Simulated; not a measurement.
# GaTiFe2, PBE: a self-consistent calculation at fixed positions

Program: an electronic-structure code (development build), plane waves with its own PAW datasets. The cell matches entry 1524873 of the Crystallography Open Database, at 0.982 times its volume per atom.

## Input

Lengths are in Å, energies in eV and positions fractional. Keys for the starting density, mixing and convergence are left out.

```yaml
crystal:
  lattice:
    - [0.0, 2.909589, 2.909589]
    - [2.909589, 0.0, 2.909589]
    - [2.909589, 2.909589, 0.0]
  atoms:
    - { symbol: Ga, position: [0.0, 0.0, 0.0] }
    - { symbol: Ti, position: [0.5, 0.5, 0.5] }
    - { symbol: Fe, position: [0.25, 0.25, 0.25] }
    - { symbol: Fe, position: [0.75, 0.75, 0.75] }
kpoints:
  mp_grid: { grid: [5, 5, 5], shift: [0.0, 0.0, 0.0] }
magnetization:
  spin_polarized: false
scf:
  occupations: { method: fermi_dirac }
  lower_state_search: "off"
hamiltonian:
  pseudopotentials: { kind: paw }
  xc: pbe
basis:
  ecutwfc: 420
```

## Result

- Free energy: -15245.1288 eV per cell, -3811.2822 eV per atom (its zero depends on the PAW datasets)
- Energy extrapolated to zero smearing: -15245.0525 eV per cell
- Valence electrons: 57
- k-points at the start of the run: 10
- Spin: not polarised

Electrons near each atom are the smooth valence density's integral over a sphere (radii in Å: Ga 1.40, Ti 1.40, Fe 1.40). The spheres may overlap, only waves up to 11 Å⁻¹ are summed, and the values aren't ionic charges.

| Atom | Electrons |
|---|---|
| Ga 1 | 12.52 |
| Ti 2 | 11.27 |
| Fe 3 | 16.00 |
| Fe 4 | 16.00 |

Long-wave Fourier components of the smooth valence density, as the integral over the cell of the density times exp(-iG·r), in electrons:

| h k l | d, Å | Re | Im |
|---|---|---|---|
| 0 0 1 | 3.360 | 1.69 | 0.00 |
| 0 1 0 | 3.360 | 1.69 | 0.00 |
| 1 0 0 | 3.360 | 1.69 | 0.00 |
| 1 1 1 | 3.360 | 1.69 | 0.00 |
| 0 1 1 | 2.910 | -6.46 | 0.00 |
| 1 0 1 | 2.910 | -6.46 | 0.00 |
| 1 1 0 | 2.910 | -6.46 | 0.00 |
| 1 2 1 | 2.057 | 29.2 | 0.00 |
| 2 1 1 | 2.057 | 29.2 | 0.00 |
| 0 1 -1 | 2.057 | 29.2 | 0.00 |
| 1 0 -1 | 2.057 | 29.2 | 0.00 |
| 1 1 2 | 2.057 | 29.2 | 0.00 |
| 1 -1 0 | 2.057 | 29.2 | 0.00 |
| 0 1 2 | 1.754 | 2.24 | 0.00 |

This state isn't known to be the ground state. Spin polarisation was switched off, and a magnetic state may lie much lower.
